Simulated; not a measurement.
# EuNiAl4Si2, a composed functional: a self-consistent calculation at fixed positions

Program: an electronic-structure code (development build), plane waves with its own PAW datasets. The cell is disordered. It was generated, and needn't be a real material.

## Input

Lengths are in Å, energies in eV and positions fractional. Keys for the starting density, mixing and convergence are left out.

```yaml
crystal:
  lattice:
    - [5.245822, 0.193813, 0.200897]
    - [0.472002, 5.69209, -0.620733]
    - [-0.671527, 0.000652, 5.402066]
  atoms:
    - { symbol: Eu, position: [0.250671, 0.801504, 0.204081] }
    - { symbol: Ni, position: [0.201562, 0.287122, 0.984544] }
    - { symbol: Al, position: [0.404172, 0.901476, 0.724854] }
    - { symbol: Al, position: [0.448725, 0.310361, 0.584542] }
    - { symbol: Al, position: [0.937908, 0.162914, 0.568285] }
    - { symbol: Al, position: [0.791314, 0.518923, 0.225163] }
    - { symbol: Si, position: [0.968924, 0.605981, 0.6798] }
    - { symbol: Si, position: [0.781464, 0.047599, 0.963178] }
kpoints:
  mp_grid: { grid: [4, 3, 4], shift: [0.0, 0.0, 0.0] }
magnetization:
  spin_polarized: false
scf:
  occupations: { method: fermi_dirac }
  lower_state_search: "off"
hamiltonian:
  pseudopotentials: { kind: paw }
  xc: { exchange: { rpw86: 0.51, b88: 0.49 }, correlation: pbe }
basis:
  ecutwfc: 420
```

## Result

- Free energy: -18125.6293 eV per cell, -2265.7037 eV per atom (its zero depends on the PAW datasets)
- Energy extrapolated to zero smearing: -18125.2836 eV per cell
- Valence electrons: 55
- k-points at the start of the run: 26
- Spin: not polarised

Electrons near each atom are the smooth valence density's integral over a sphere (radii in Å: Eu 1.40, Ni 1.38, Al 1.40, Si 1.40). The spheres may overlap, only waves up to 11 Å⁻¹ are summed, and the values aren't ionic charges.

| Atom | Electrons |
|---|---|
| Eu 1 | 14.84 |
| Ni 2 | 17.44 |
| Al 3 | 2.18 |
| Al 4 | 1.95 |
| Al 5 | 2.14 |
| Al 6 | 1.91 |
| Si 7 | 3.12 |
| Si 8 | 3.17 |

Long-wave Fourier components of the smooth valence density, as its integral over the cell times exp(-iG·r), in electrons:

| h k l | d, Å | Re | Im |
|---|---|---|---|
| 0 1 0 | 5.674 | 1.13 | -3.91 |
| 0 0 1 | 5.392 | 18.5 | -6.85 |
| 1 0 0 | 5.205 | 6.91 | -25.2 |
| 0 1 -1 | 4.139 | -12.4 | -8.16 |
| 1 1 0 | 4.055 | -4.58 | -4.08 |
| 1 0 -1 | 3.889 | 13.1 | -16.8 |
| 0 1 1 | 3.712 | 10.6 | -13.6 |
| 1 -1 0 | 3.648 | 0.44 | 3.71 |
| 1 0 1 | 3.615 | -4.40 | -14.7 |
| 1 1 -1 | 3.472 | -6.55 | 10.8 |
| 1 1 1 | 3.050 | -14.1 | -12.0 |
| 1 -1 1 | 3.048 | 5.44 | 16.4 |
| 1 -1 -1 | 2.996 | 12.7 | -1.60 |
| 0 2 0 | 2.837 | -18.0 | 10.3 |

This state isn't known to be the ground state.
